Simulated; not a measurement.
# Tm7Te2Pd2, a composed functional: a self-consistent calculation at fixed positions

Program: an electronic-structure code (development build), plane waves with its own PAW datasets. The cell is a known structure type with other elements put in, then strained and with its atoms displaced. It was generated, and needn't be a real material.

## Input

Lengths are in Å, energies in eV and positions fractional. Keys for the starting density, mixing and convergence are left out.

```yaml
crystal:
  lattice:
    - [-1.970206, 7.668914, 4.816496]
    - [3.964277, 0.006682, -0.000932]
    - [1.996337, 7.670502, -4.808306]
  atoms:
    - { symbol: Tm, position: [0.008391, 0.013924, 0.006138] }
    - { symbol: Te, position: [0.258687, 0.739817, 0.730749] }
    - { symbol: Tm, position: [0.924741, 0.24769, 0.360443] }
    - { symbol: Tm, position: [0.624789, 0.295776, 0.093244] }
    - { symbol: Pd, position: [0.689739, 0.935922, 0.827553] }
    - { symbol: Pd, position: [0.184644, 0.963546, 0.300173] }
    - { symbol: Tm, position: [0.316252, 0.619413, 0.055649] }
    - { symbol: Tm, position: [0.956268, 0.636787, 0.683417] }
    - { symbol: Tm, position: [0.286588, 0.403435, 0.462104] }
    - { symbol: Tm, position: [0.541346, 0.367345, 0.729092] }
    - { symbol: Te, position: [0.669705, 0.651567, 0.345083] }
kpoints:
  mp_grid: { grid: [3, 5, 3], shift: [0.5, 0.5, 0.0] }
magnetization:
  spin_polarized: false
scf:
  occupations: { method: fermi_dirac }
  lower_state_search: "off"
hamiltonian:
  pseudopotentials: { kind: paw }
  xc: { exchange: { pbe: 0.19, rpw86: 0.81 }, correlation: pbesol }
basis:
  ecutwfc: 420
```

## Result

- Free energy: -118969.9060 eV per cell, -10815.4460 eV per atom (its zero depends on the PAW datasets)
- Energy extrapolated to zero smearing: -118968.6149 eV per cell
- Valence electrons: 229
- k-points at the start of the run: 23
- Spin: not polarised

Electrons near each atom are the smooth valence density's integral over a sphere (radii in Å: Tm 1.40, Te 1.40, Pd 1.40). The spheres may overlap, only waves up to 11 Å⁻¹ are summed, and the values aren't ionic charges.

| Atom | Electrons |
|---|---|
| Tm 1 | 20.89 |
| Te 2 | 14.34 |
| Tm 3 | 20.90 |
| Tm 4 | 20.88 |
| Pd 5 | 17.39 |
| Pd 6 | 17.41 |
| Tm 7 | 20.96 |
| Tm 8 | 20.94 |
| Tm 9 | 20.94 |
| Tm 10 | 20.96 |
| Te 11 | 14.32 |

Long-wave Fourier components of the smooth valence density, as its integral over the cell times exp(-iG·r), in electrons:

| h k l | d, Å | Re | Im |
|---|---|---|---|
| 1 0 0 | 8.156 | 4.31 | -7.01 |
| 0 0 1 | 8.148 | 6.05 | 0.56 |
| 1 0 1 | 7.670 | -23.5 | -0.82 |
| 1 0 -1 | 4.812 | -2.52 | 20.3 |
| 2 0 1 | 4.517 | 7.86 | 2.46 |
| 1 0 2 | 4.513 | -2.87 | -8.77 |
| 2 0 0 | 4.078 | -6.22 | -12.1 |
| 0 0 2 | 4.074 | -12.8 | 6.25 |
| 0 1 1 | 3.841 | 1.04 | -1.39 |
| 1 -1 0 | 3.835 | 12.3 | -1.97 |
| 2 0 2 | 3.835 | -4.66 | 0.99 |
| 1 -1 -1 | 3.666 | -21.1 | 13.3 |
| 0 1 0 | 3.665 | -19.2 | -5.22 |
| 1 1 1 | 3.311 | -1.17 | -6.04 |

This state isn't known to be the ground state.
